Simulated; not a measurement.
# PdCl6Rb2, PBE: a self-consistent calculation at fixed positions

Program: an electronic-structure code (development build), plane waves with its own PAW datasets. The cell is a known structure type with other elements put in, then strained and with its atoms displaced. It was generated, and needn't be a real material.

## Input

Lengths are in Å, energies in eV and positions fractional. Keys for the starting density, mixing and convergence are left out.

```yaml
crystal:
  lattice:
    - [-0.046437, 4.700219, 4.881875]
    - [4.834839, -0.084565, 4.920004]
    - [4.852625, 4.756133, -0.102351]
  atoms:
    - { symbol: Pd, position: [0.98722, 0.002375, 0.000748] }
    - { symbol: Cl, position: [0.835059, 0.205573, 0.186286] }
    - { symbol: Cl, position: [0.224121, 0.797054, 0.193928] }
    - { symbol: Cl, position: [0.203218, 0.775952, 0.800327] }
    - { symbol: Cl, position: [0.799588, 0.235388, 0.767329] }
    - { symbol: Cl, position: [0.242828, 0.191709, 0.799218] }
    - { symbol: Cl, position: [0.777251, 0.813362, 0.199169] }
    - { symbol: Rb, position: [0.254416, 0.239031, 0.251387] }
    - { symbol: Rb, position: [0.719386, 0.765166, 0.767983] }
kpoints:
  mp_grid: { grid: [3, 3, 3], shift: [0.5, 0.5, 0.5] }
magnetization:
  spin_polarized: false
scf:
  occupations: { method: fermi_dirac }
  lower_state_search: "off"
hamiltonian:
  pseudopotentials: { kind: paw }
  xc: pbe
basis:
  ecutwfc: 420
```

## Result

- Free energy: -19988.4916 eV per cell, -2220.9435 eV per atom (its zero depends on the PAW datasets)
- Energy extrapolated to zero smearing: -19988.4916 eV per cell
- Valence electrons: 78
- k-points at the start of the run: 14
- Spin: not polarised

Electrons near each atom are the smooth valence density's integral over a sphere (radii in Å: Pd 1.40, Cl 1.28, Rb 1.40). The spheres may overlap, only waves up to 11 Å⁻¹ are summed, and the values aren't ionic charges.

| Atom | Electrons |
|---|---|
| Pd 1 | 19.49 |
| Cl 2 | 6.82 |
| Cl 3 | 6.52 |
| Cl 4 | 6.49 |
| Cl 5 | 6.54 |
| Cl 6 | 6.36 |
| Cl 7 | 6.62 |
| Rb 8 | 7.46 |
| Rb 9 | 7.47 |

Long-wave Fourier components of the smooth valence density, as the integral over the cell of the density times exp(-iG·r), in electrons:

| h k l | d, Å | Re | Im |
|---|---|---|---|
| 0 0 1 | 5.680 | 26.6 | 0.46 |
| 0 1 0 | 5.654 | 25.7 | -0.41 |
| 1 0 0 | 5.594 | 22.5 | 0.20 |
| 1 1 1 | 5.524 | 22.1 | 0.54 |
| 1 1 0 | 4.950 | 13.8 | -1.70 |
| 0 1 1 | 4.867 | 14.7 | -0.17 |
| 1 0 1 | 4.769 | 13.6 | -1.04 |
| 1 0 -1 | 3.494 | 16.8 | 2.37 |
| 0 1 -1 | 3.485 | 16.8 | 2.35 |
| 1 2 1 | 3.448 | 15.6 | -0.40 |
| 1 -1 0 | 3.417 | 15.7 | 2.71 |
| 1 1 2 | 3.396 | 15.7 | -1.00 |
| 2 1 1 | 3.386 | 14.7 | 3.55 |
| 1 1 -1 | 3.004 | 10.5 | 0.35 |

This state isn't known to be the ground state.
